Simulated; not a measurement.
# RbHgN3O5, PBE: a self-consistent calculation at fixed positions

Program: an electronic-structure code (development build), plane waves with its own PAW datasets. The cell is a crystal's, with a point defect. It was generated, and needn't be a real material.

## Input

Lengths are in Å, energies in eV and positions fractional. Keys for the starting density, mixing and convergence are left out.

```yaml
crystal:
  lattice:
    - [5.415219, 0.030965, 0.101168]
    - [0.030965, 5.437171, -0.004708]
    - [0.101168, -0.004708, 5.338657]
  atoms:
    - { symbol: Rb, position: [0.971238, 0.975703, 0.992003] }
    - { symbol: Hg, position: [0.478748, 0.48393, 0.494703] }
    - { symbol: "N", position: [0.993683, 0.497232, 0.511262] }
    - { symbol: "N", position: [0.463925, 0.961428, 0.509337] }
    - { symbol: "N", position: [0.506461, 0.497972, 0.982924] }
    - { symbol: O, position: [0.964641, 0.262489, 0.514196] }
    - { symbol: O, position: [0.966046, 0.757756, 0.499936] }
    - { symbol: O, position: [0.531284, 0.032825, 0.248509] }
    - { symbol: O, position: [0.507293, 0.988624, 0.754268] }
    - { symbol: O, position: [0.751957, 0.487045, 0.000198] }
kpoints:
  mp_grid: { grid: [4, 4, 4], shift: [0.5, 0.0, 0.0] }
magnetization:
  spin_polarized: false
scf:
  occupations: { method: fermi_dirac }
  lower_state_search: "off"
hamiltonian:
  pseudopotentials: { kind: paw }
  xc: pbe
basis:
  ecutwfc: 420
```

## Result

- Free energy: -21053.5355 eV per cell, -2105.3536 eV per atom (its zero depends on the PAW datasets)
- Energy extrapolated to zero smearing: -21053.3709 eV per cell
- Valence electrons: 74
- k-points at the start of the run: 32
- Spin: not polarised

Electrons near each atom are the smooth valence density's integral over a sphere (radii in Å: Rb 1.40, Hg 1.40, N 1.02, O 0.95). The spheres may overlap, only waves up to 11 Å⁻¹ are summed, and the values aren't ionic charges.

| Atom | Electrons |
|---|---|
| Rb 1 | 7.47 |
| Hg 2 | 18.43 |
| N 3 | 5.33 |
| N 4 | 5.10 |
| N 5 | 4.82 |
| O 6 | 5.75 |
| O 7 | 5.53 |
| O 8 | 5.51 |
| O 9 | 5.68 |
| O 10 | 5.70 |

Long-wave Fourier components of the smooth valence density, as its integral over the cell times exp(-iG·r), in electrons:

| h k l | d, Å | Re | Im |
|---|---|---|---|
| 0 1 0 | 5.437 | -9.39 | -0.86 |
| 1 0 0 | 5.412 | -14.7 | 7.31 |
| 0 0 1 | 5.336 | -19.5 | 1.21 |
| 1 0 1 | 3.873 | 7.09 | 7.50 |
| 1 1 0 | 3.858 | 7.24 | 0.21 |
| 1 -1 0 | 3.814 | 6.00 | -3.90 |
| 0 1 -1 | 3.812 | 12.8 | 0.60 |
| 0 1 1 | 3.804 | 10.7 | 1.18 |
| 1 0 -1 | 3.730 | 5.70 | 5.82 |
| 1 1 1 | 3.165 | 3.40 | -4.93 |
| 1 -1 1 | 3.145 | -0.24 | -5.14 |
| 1 1 -1 | 3.089 | -1.40 | -3.85 |
| 1 -1 -1 | 3.062 | 1.54 | -4.43 |
| 0 2 0 | 2.718 | 26.5 | 5.60 |

This state isn't known to be the ground state.
